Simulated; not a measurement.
# Si4Ta4Rh4, PBE: a self-consistent calculation at fixed positions

Program: an electronic-structure code (development build), plane waves with its own PAW datasets. The cell is strained, with displaced atoms. It was generated, and needn't be a real material.

## Input

Lengths are in Å, energies in eV and positions fractional. Keys for the starting density, mixing and convergence are left out.

```yaml
crystal:
  lattice:
    - [6.235613, -0.036467, 0.033022]
    - [-0.021464, 3.666893, 0.016192]
    - [0.037856, 0.031536, 7.185141]
  atoms:
    - { symbol: Si, position: [0.792437, 0.241579, 0.643953] }
    - { symbol: Si, position: [0.721805, 0.734817, 0.13673] }
    - { symbol: Si, position: [0.265673, 0.262027, 0.864801] }
    - { symbol: Si, position: [0.19617, 0.718778, 0.364404] }
    - { symbol: Ta, position: [0.971613, 0.220531, 0.154912] }
    - { symbol: Ta, position: [0.469785, 0.747397, 0.630163] }
    - { symbol: Ta, position: [0.55177, 0.28458, 0.340699] }
    - { symbol: Ta, position: [0.953399, 0.751775, 0.81542] }
    - { symbol: Rh, position: [0.143337, 0.289294, 0.566404] }
    - { symbol: Rh, position: [0.367836, 0.729025, 0.092382] }
    - { symbol: Rh, position: [0.648752, 0.3831, 0.926063] }
    - { symbol: Rh, position: [0.862301, 0.754816, 0.424377] }
kpoints:
  mp_grid: { grid: [3, 5, 3], shift: [0.0, 0.5, 0.5] }
magnetization:
  spin_polarized: false
scf:
  occupations: { method: fermi_dirac }
  lower_state_search: "off"
hamiltonian:
  pseudopotentials: { kind: paw }
  xc: pbe
basis:
  ecutwfc: 420
```

## Result

- Free energy: -67886.8808 eV per cell, -5657.2401 eV per atom (its zero depends on the PAW datasets)
- Energy extrapolated to zero smearing: -67886.7941 eV per cell
- Valence electrons: 136
- k-points at the start of the run: 23
- Spin: not polarised

Electrons near each atom are the smooth valence density's integral over a sphere (radii in Å: Si 1.40, Ta 1.40, Rh 1.40). The spheres may overlap, only waves up to 11 Å⁻¹ are summed, and the values aren't ionic charges.

| Atom | Electrons |
|---|---|
| Si 1 | 4.63 |
| Si 2 | 5.31 |
| Si 3 | 4.00 |
| Si 4 | 4.82 |
| Ta 5 | 11.52 |
| Ta 6 | 11.39 |
| Ta 7 | 11.53 |
| Ta 8 | 11.58 |
| Rh 9 | 17.09 |
| Rh 10 | 16.85 |
| Rh 11 | 17.17 |
| Rh 12 | 17.18 |

Long-wave Fourier components of the smooth valence density, as the integral over the cell of the density times exp(-iG·r), in electrons:

| h k l | d, Å | Re | Im |
|---|---|---|---|
| 0 0 1 | 7.185 | -3.98 | -2.58 |
| 1 0 0 | 6.235 | 1.09 | 7.25 |
| 1 0 1 | 4.734 | -10.6 | 6.01 |
| 1 0 -1 | 4.684 | -13.6 | 1.40 |
| 0 1 0 | 3.667 | -14.4 | 4.70 |
| 0 0 2 | 3.592 | 14.3 | -2.88 |
| 0 1 1 | 3.278 | -4.93 | -3.45 |
| 0 1 -1 | 3.254 | -4.87 | 4.18 |
| 1 -1 0 | 3.177 | 7.59 | -0.09 |
| 1 1 0 | 3.144 | 7.16 | -6.09 |
| 1 0 2 | 3.127 | -28.9 | 0.17 |
| 2 0 0 | 3.118 | 11.0 | 4.90 |
| 1 0 -2 | 3.098 | 24.6 | -3.55 |
| 1 -1 -1 | 2.908 | -18.3 | -7.71 |

This state isn't known to be the ground state.
